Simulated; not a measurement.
# Sc6RhPd2, PBE0: a self-consistent calculation at fixed positions

Program: an electronic-structure code (development build), plane waves with its own PAW datasets. The cell is a known structure type with other elements put in, then strained and with its atoms displaced. It was generated, and needn't be a real material.

## Input

Lengths are in Å, energies in eV and positions fractional. Keys for the starting density, mixing and convergence are left out.

```yaml
crystal:
  lattice:
    - [3.631203, 6.351333, -0.016303]
    - [-3.700653, 6.39143, 0.005128]
    - [-0.010657, -0.003208, 3.650815]
  atoms:
    - { symbol: Sc, position: [0.238739, 0.753367, 0.995259] }
    - { symbol: Sc, position: [0.75423, 0.995326, 0.99375] }
    - { symbol: Sc, position: [0.998745, 0.240225, 0.007279] }
    - { symbol: Sc, position: [0.609577, 0.390065, 0.511978] }
    - { symbol: Sc, position: [0.398817, 0.993806, 0.49698] }
    - { symbol: Sc, position: [0.993688, 0.602868, 0.504577] }
    - { symbol: Rh, position: [0.999871, 0.002595, 0.494071] }
    - { symbol: Pd, position: [0.327272, 0.336171, 0.002343] }
    - { symbol: Pd, position: [0.666506, 0.664934, 0.002522] }
kpoints:
  mp_grid: { grid: [2, 2, 3], shift: [0, 0, 0] }
magnetization:
  spin_polarized: false
scf:
  occupations: { method: gaussian, width: 0.2402 }
hamiltonian:
  pseudopotentials: { kind: paw }
  xc: pbe0
basis:
  ecutwfc: 420
```

## Result

The hybrid ran on the mesh above. Its free energy and density were then corrected to a 3×3×5 mesh, by adding the change that a PBE run showed between the two meshes.

- Free energy: -33175.7143 eV per cell, -3686.1905 eV per atom (its zero depends on the PAW datasets)
- Valence electrons: 119
- k-points at the start of the run: 8
- Spin: not polarised

Electrons near each atom are the smooth valence density's integral over a sphere (radii in Å: Sc 1.40, Rh 1.40, Pd 1.40). The spheres may overlap, only waves up to 11 Å⁻¹ are summed, and the values aren't ionic charges.

| Atom | Electrons |
|---|---|
| Sc 1 | 9.72 |
| Sc 2 | 9.72 |
| Sc 3 | 9.76 |
| Sc 4 | 9.44 |
| Sc 5 | 9.44 |
| Sc 6 | 9.45 |
| Rh 7 | 16.77 |
| Pd 8 | 17.44 |
| Pd 9 | 17.47 |

Long-wave Fourier components of the smooth valence density, as its integral over the cell times exp(-iG·r), in electrons:

| h k l | d, Å | Re | Im |
|---|---|---|---|
| 0 1 0 | 6.385 | 3.48 | 0.14 |
| 1 1 0 | 6.371 | 3.28 | -0.49 |
| 1 0 0 | 6.325 | 4.48 | 0.57 |
| 1 2 0 | 3.693 | 22.8 | -2.84 |
| 1 -1 0 | 3.666 | 22.5 | -1.17 |
| 2 1 0 | 3.658 | 23.4 | 2.02 |
| 0 0 1 | 3.651 | 14.5 | -0.10 |
| 0 2 0 | 3.192 | 2.64 | 0.22 |
| 2 2 0 | 3.186 | 2.90 | -0.79 |
| 0 1 1 | 3.175 | -13.3 | -0.23 |
| 1 1 -1 | 3.170 | -11.9 | 0.31 |
| 1 0 -1 | 3.170 | -11.7 | -0.09 |
| 1 1 1 | 3.165 | -13.4 | 1.03 |
| 0 1 -1 | 3.164 | -12.7 | 1.04 |

This state isn't known to be the ground state.
